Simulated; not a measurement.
# Eu2Ge2Nd2S8, a composed functional: a self-consistent calculation at fixed positions

Program: an electronic-structure code (development build), plane waves with its own PAW datasets. The cell is a known structure type with other elements put in, at an estimated volume. It was generated, and needn't be a real material.

## Input

Lengths are in Å, energies in eV and positions fractional. Keys for the starting density, mixing and convergence are left out.

```yaml
crystal:
  lattice:
    - [-10.340929, 0.0, 0.0]
    - [0.0, -5.124966, 3.238945]
    - [0.0, 5.124966, 3.238945]
  atoms:
    - { symbol: Eu, position: [0.0, 0.0, 0.0] }
    - { symbol: Eu, position: [0.5, 0.0, 0.0] }
    - { symbol: Ge, position: [0.75, 0.72854, 0.29418] }
    - { symbol: Ge, position: [0.25, 0.29418, 0.72854] }
    - { symbol: Nd, position: [0.75, 0.38368, 0.72398] }
    - { symbol: Nd, position: [0.25, 0.72398, 0.38368] }
    - { symbol: S, position: [0.92186, 0.52966, 0.07354] }
    - { symbol: S, position: [0.07814, 0.07354, 0.52966] }
    - { symbol: S, position: [0.57814, 0.52966, 0.07354] }
    - { symbol: S, position: [0.42186, 0.07354, 0.52966] }
    - { symbol: S, position: [0.75, 0.09744, 0.28736] }
    - { symbol: S, position: [0.25, 0.28736, 0.09744] }
    - { symbol: S, position: [0.75, 0.80899, 0.68521] }
    - { symbol: S, position: [0.25, 0.68521, 0.80899] }
kpoints:
  mp_grid: { grid: [2, 4, 4], shift: [0.5, 0.5, 0.5] }
magnetization:
  spin_polarized: false
scf:
  occupations: { method: fermi_dirac }
  lower_state_search: "off"
hamiltonian:
  pseudopotentials: { kind: paw }
  xc: { exchange: { rpbe: 0.13, b88: 0.87 }, correlation: pbesol }
basis:
  ecutwfc: 420
```

## Result

- Free energy: -48230.1765 eV per cell, -3445.0126 eV per atom (its zero depends on the PAW datasets)
- Energy extrapolated to zero smearing: -48228.7247 eV per cell
- Valence electrons: 138
- k-points at the start of the run: 6
- Spin: not polarised

Electrons near each atom are the smooth valence density's integral over a sphere (radii in Å: Eu 1.40, Ge 1.40, Nd 1.40, S 1.32). The spheres may overlap, only waves up to 11 Å⁻¹ are summed, and the values aren't ionic charges.

| Atom | Electrons |
|---|---|
| Eu 1 | 14.68 |
| Eu 2 | 14.68 |
| Ge 3 | 13.42 |
| Ge 4 | 13.42 |
| Nd 5 | 11.78 |
| Nd 6 | 11.78 |
| S 7 | 5.43 |
| S 8 | 5.43 |
| S 9 | 5.43 |
| S 10 | 5.43 |
| S 11 | 5.54 |
| S 12 | 5.54 |
| S 13 | 5.45 |
| S 14 | 5.45 |

Long-wave Fourier components of the smooth valence density, as its integral over the cell times exp(-iG·r), in electrons:

| h k l | d, Å | Re | Im |
|---|---|---|---|
| 0 0 1 | 5.476 | 14.7 | 2.71 |
| 0 1 0 | 5.476 | 14.7 | 2.71 |
| 2 0 0 | 5.170 | -26.1 | 0.00 |
| 0 1 -1 | 5.125 | -14.0 | 0.00 |
| 1 0 1 | 4.839 | 10.8 | 4.10 |
| 1 0 -1 | 4.839 | -10.8 | 4.10 |
| 1 1 0 | 4.839 | -10.8 | -4.10 |
| 1 -1 0 | 4.839 | 10.8 | -4.10 |
| 1 1 -1 | 4.592 | -7.03 | 0.00 |
| 1 -1 1 | 4.592 | 7.03 | 0.00 |
| 2 0 1 | 3.759 | 32.6 | -5.13 |
| 2 0 -1 | 3.759 | 32.6 | 5.13 |
| 2 1 0 | 3.759 | 32.6 | -5.13 |
| 2 -1 0 | 3.759 | 32.6 | 5.13 |

This state isn't known to be the ground state.
